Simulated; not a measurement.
# CsPtGe3, r2SCAN: a self-consistent calculation at fixed positions

Program: an electronic-structure code (development build), plane waves with its own PAW datasets. The cell is a known structure type with other elements put in, then strained and with its atoms displaced. It was generated, and needn't be a real material.

## Input

Lengths are in Å, energies in eV and positions fractional. Keys for the starting density, mixing and convergence are left out.

```yaml
crystal:
  lattice:
    - [0.023847, 4.710713, -0.052988]
    - [4.797766, 0.023847, -0.012062]
    - [2.424332, 2.426694, -5.330906]
  atoms:
    - { symbol: Cs, position: [0.02635, 0.03849, 0.99736] }
    - { symbol: Pt, position: [0.572772, 0.61429, 0.696393] }
    - { symbol: Ge, position: [0.354029, 0.409694, 0.18259] }
    - { symbol: Ge, position: [0.76243, 0.322201, 0.514805] }
    - { symbol: Ge, position: [0.155102, 0.721573, 0.5009] }
kpoints:
  mp_grid: { grid: [4, 4, 4], shift: [0.0, 0.0, 0.0] }
magnetization:
  spin_polarized: false
scf:
  occupations: { method: tetrahedron }
  lower_state_search: "off"
hamiltonian:
  pseudopotentials: { kind: paw }
  xc: r2scan
basis:
  ecutwfc: 500
```

## Result

- Free energy: -31130.3493 eV per cell, -6226.0699 eV per atom (its zero depends on the PAW datasets)
- Valence electrons: 69
- k-points at the start of the run: 36
- Spin: not polarised

Electrons near each atom are the smooth valence density's integral over a sphere (radii in Å: Cs 1.40, Pt 1.40, Ge 1.40). The spheres may overlap, only waves up to 11 Å⁻¹ are summed, and the values aren't ionic charges.

| Atom | Electrons |
|---|---|
| Cs 1 | 6.78 |
| Pt 2 | 17.34 |
| Ge 3 | 12.77 |
| Ge 4 | 13.30 |
| Ge 5 | 12.87 |

Long-wave Fourier components of the smooth valence density, as its integral over the cell times exp(-iG·r), in electrons:

| h k l | d, Å | Re | Im |
|---|---|---|---|
| 0 0 1 | 5.297 | -18.2 | 4.53 |
| 0 1 1 | 4.378 | -1.87 | -9.48 |
| 0 1 0 | 4.362 | -22.3 | 2.82 |
| 1 0 1 | 4.340 | -16.0 | -13.8 |
| 1 0 0 | 4.268 | -7.18 | -1.77 |
| 1 1 1 | 3.378 | 6.25 | 8.93 |
| 1 -1 0 | 3.344 | 5.91 | -1.09 |
| 1 1 2 | 2.874 | 13.7 | -2.51 |
| 1 0 2 | 2.856 | 18.6 | 12.4 |
| 0 1 2 | 2.851 | 7.32 | 10.0 |
| 1 -1 1 | 2.844 | 20.9 | 8.47 |
| 0 1 -1 | 2.837 | 17.8 | -5.21 |
| 1 1 0 | 2.823 | 21.8 | 0.61 |
| 1 -1 -1 | 2.812 | 19.1 | 7.17 |

This state isn't known to be the ground state.
